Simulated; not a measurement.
# GdMn2Si2, PBE: a self-consistent calculation at fixed positions

Program: an electronic-structure code (development build), plane waves with its own PAW datasets. The cell is a crystal's, with a point defect. It was generated, and needn't be a real material.

## Input

Lengths are in Å, energies in eV and positions fractional. Keys for the starting density, mixing and convergence are left out.

```yaml
crystal:
  lattice:
    - [3.997193, 0.066503, 0.011008]
    - [0.066503, 4.120551, 0.070367]
    - [0.019626, 0.125455, 6.970388]
  atoms:
    - { symbol: Gd, position: [0.690734, 0.745583, 0.366974] }
    - { symbol: Mn, position: [0.780941, 0.25265, 0.984482] }
    - { symbol: Mn, position: [0.241031, 0.697393, 0.95359] }
    - { symbol: Si, position: [0.236098, 0.24605, 0.205442] }
    - { symbol: Si, position: [0.766312, 0.785119, 0.790321] }
kpoints:
  mp_grid: { grid: [5, 5, 3], shift: [0.5, 0.0, 0.0] }
magnetization:
  spin_polarized: false
scf:
  occupations: { method: fermi_dirac }
  lower_state_search: "off"
hamiltonian:
  pseudopotentials: { kind: paw }
  xc: pbe
basis:
  ecutwfc: 420
```

## Result

- Free energy: -18393.2849 eV per cell, -3678.6570 eV per atom (its zero depends on the PAW datasets)
- Energy extrapolated to zero smearing: -18392.7280 eV per cell
- Valence electrons: 56
- k-points at the start of the run: 38
- Spin: not polarised

Electrons near each atom are the smooth valence density's integral over a sphere (radii in Å: Gd 1.40, Mn 1.40, Si 1.40). The spheres may overlap, only waves up to 11 Å⁻¹ are summed, and the values aren't ionic charges.

| Atom | Electrons |
|---|---|
| Gd 1 | 15.79 |
| Mn 2 | 14.47 |
| Mn 3 | 14.51 |
| Si 4 | 3.35 |
| Si 5 | 3.52 |

Long-wave Fourier components of the smooth valence density, as its integral over the cell times exp(-iG·r), in electrons:

| h k l | d, Å | Re | Im |
|---|---|---|---|
| 0 0 1 | 6.967 | 18.2 | -6.41 |
| 0 1 0 | 4.117 | -4.00 | 12.3 |
| 1 0 0 | 3.996 | -1.27 | 11.7 |
| 0 1 1 | 3.600 | 0.31 | -9.63 |
| 0 1 -1 | 3.491 | -7.23 | -8.36 |
| 0 0 2 | 3.484 | 16.4 | 20.0 |
| 1 0 1 | 3.473 | 13.1 | -3.44 |
| 1 0 -1 | 3.459 | -1.64 | -10.7 |
| 1 1 0 | 2.915 | 7.87 | -2.08 |
| 1 -1 0 | 2.822 | -8.13 | 8.01 |
| 1 1 1 | 2.717 | 19.7 | 14.1 |
| 0 1 2 | 2.706 | -16.5 | -4.73 |
| 1 1 -1 | 2.663 | 27.2 | -5.86 |
| 1 -1 -1 | 2.634 | -25.1 | 12.0 |

This state isn't known to be the ground state.
